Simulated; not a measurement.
# ClTmO4Bi2NaSn2As2, PBE: a self-consistent calculation at fixed positions

Program: an electronic-structure code (development build), plane waves with its own PAW datasets. The cell is a stack of two films. It was generated, and needn't be a real material.

## Input

Lengths are in Å, energies in eV and positions fractional. Keys for the starting density, mixing and convergence are left out.

```yaml
crystal:
  lattice:
    - [3.923086, 0.02491, -0.043241]
    - [-0.060081, -9.110818, 0.032038]
    - [-0.087423, -0.026856, 7.724979]
  atoms:
    - { symbol: Cl, position: [0.733044, 0.510968, 0.337113] }
    - { symbol: Tm, position: [0.746587, 0.015867, 0.338542] }
    - { symbol: O, position: [0.230692, 0.886079, 0.340619] }
    - { symbol: O, position: [0.716141, 0.892134, 0.110652] }
    - { symbol: O, position: [0.239634, 0.162541, 0.335664] }
    - { symbol: O, position: [0.730993, 0.164698, 0.125538] }
    - { symbol: Bi, position: [0.240377, 0.768775, 0.110348] }
    - { symbol: Bi, position: [0.225969, 0.277712, 0.115455] }
    - { symbol: Na, position: [0.642345, 0.900918, 0.777792] }
    - { symbol: Sn, position: [0.166042, 0.600663, 0.531764] }
    - { symbol: Sn, position: [0.65194, 0.305264, 0.618327] }
    - { symbol: As, position: [0.147468, 0.138084, 0.710608] }
    - { symbol: As, position: [0.173721, 0.660084, 0.875748] }
kpoints:
  mp_grid: { grid: [5, 2, 3], shift: [0.5, 0.0, 0.0] }
magnetization:
  spin_polarized: false
scf:
  occupations: { method: fermi_dirac }
  lower_state_search: "off"
hamiltonian:
  pseudopotentials: { kind: paw }
  xc: pbe
basis:
  ecutwfc: 420
```

## Result

- Free energy: -64296.5634 eV per cell, -4945.8895 eV per atom (its zero depends on the PAW datasets)
- Energy extrapolated to zero smearing: -64296.3076 eV per cell
- Valence electrons: 151
- k-points at the start of the run: 16
- Spin: not polarised

Electrons near each atom are the smooth valence density's integral over a sphere (radii in Å: Cl 1.28, Tm 1.40, O 0.95, Bi 1.40, Na 1.40, Sn 1.40, As 1.40). The spheres may overlap, only waves up to 11 Å⁻¹ are summed, and the values aren't ionic charges.

| Atom | Electrons |
|---|---|
| Cl 1 | 6.30 |
| Tm 2 | 21.14 |
| O 3 | 5.64 |
| O 4 | 5.69 |
| O 5 | 5.68 |
| O 6 | 5.68 |
| Bi 7 | 13.28 |
| Bi 8 | 12.89 |
| Na 9 | 8.28 |
| Sn 10 | 12.16 |
| Sn 11 | 12.23 |
| As 12 | 14.05 |
| As 13 | 14.63 |

Long-wave Fourier components of the smooth valence density, as its integral over the cell times exp(-iG·r), in electrons:

| h k l | d, Å | Re | Im |
|---|---|---|---|
| 0 1 0 | 9.110 | 23.1 | -2.55 |
| 0 0 1 | 7.723 | -5.49 | -15.7 |
| 0 1 1 | 5.911 | -0.73 | -3.85 |
| 0 1 -1 | 5.872 | 0.01 | 31.3 |
| 0 2 0 | 4.555 | -10.1 | -16.8 |
| 0 2 1 | 3.935 | -16.2 | -3.97 |
| 1 0 0 | 3.922 | 7.59 | -11.7 |
| 0 2 -1 | 3.912 | -36.0 | 19.4 |
| 0 0 2 | 3.862 | -17.9 | -4.98 |
| 1 -1 0 | 3.619 | -16.6 | 17.8 |
| 1 1 0 | 3.586 | 7.53 | 25.0 |
| 0 1 2 | 3.564 | -47.5 | 20.6 |
| 0 1 -2 | 3.547 | -5.91 | 0.20 |
| 1 0 -1 | 3.529 | -10.5 | -16.9 |

This state isn't known to be the ground state.
